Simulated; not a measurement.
# CBe2, PBE: a self-consistent calculation at fixed positions

Program: an electronic-structure code (development build), plane waves with its own PAW datasets. The cell is a crystal's, with a point defect. It was generated, and needn't be a real material.

## Input

Lengths are in Å, energies in eV and positions fractional. Keys for the starting density, mixing and convergence are left out.

```yaml
crystal:
  lattice:
    - [0.032137, 2.205941, 2.239315]
    - [2.239626, 0.03657, 2.234882]
    - [2.271362, 2.233244, 0.004834]
  atoms:
    - { symbol: C, position: [0.335523, 0.220499, 0.246624] }
    - { symbol: Be, position: [0.678238, 0.798015, 0.719911] }
    - { symbol: Be, position: [0.073382, 0.009992, 0.92403] }
kpoints:
  mp_grid: { grid: [7, 7, 7], shift: [0.5, 0.0, 0.0] }
magnetization:
  spin_polarized: false
scf:
  occupations: { method: fermi_dirac }
  lower_state_search: "off"
hamiltonian:
  pseudopotentials: { kind: paw }
  xc: pbe
basis:
  ecutwfc: 420
```

## Result

- Free energy: -433.6962 eV per cell, -144.5654 eV per atom (its zero depends on the PAW datasets)
- Energy extrapolated to zero smearing: -433.6952 eV per cell
- Valence electrons: 8
- k-points at the start of the run: 172
- Spin: not polarised

Electrons near each atom are the smooth valence density's integral over a sphere (radii in Å: C 1.06, Be 1.31). The spheres may overlap, only waves up to 11 Å⁻¹ are summed, and the values aren't ionic charges.

| Atom | Electrons |
|---|---|
| C 1 | 3.87 |
| Be 2 | 2.70 |
| Be 3 | 3.29 |

Long-wave Fourier components of the smooth valence density, as its integral over the cell times exp(-iG·r), in electrons:

| h k l | d, Å | Re | Im |
|---|---|---|---|
| 1 1 1 | 2.598 | 1.29 | 1.55 |
| 0 0 1 | 2.590 | 0.35 | -1.48 |
| 1 0 0 | 2.548 | -0.91 | -1.63 |
| 0 1 0 | 2.541 | 0.92 | -1.63 |
| 0 1 1 | 2.239 | -1.47 | -0.14 |
| 1 1 0 | 2.235 | -1.41 | 0.31 |
| 1 0 1 | 2.201 | -1.12 | 0.59 |
| 1 1 2 | 1.592 | 0.39 | -0.20 |
| 1 2 1 | 1.582 | 0.50 | -0.07 |
| 1 0 -1 | 1.581 | 0.28 | -0.17 |
| 2 1 1 | 1.571 | 0.17 | -0.38 |
| 0 1 -1 | 1.565 | 0.34 | 0.14 |
| 1 -1 0 | 1.547 | 0.18 | -0.32 |
| 1 2 2 | 1.359 | -0.19 | -0.29 |

This state isn't known to be the ground state.
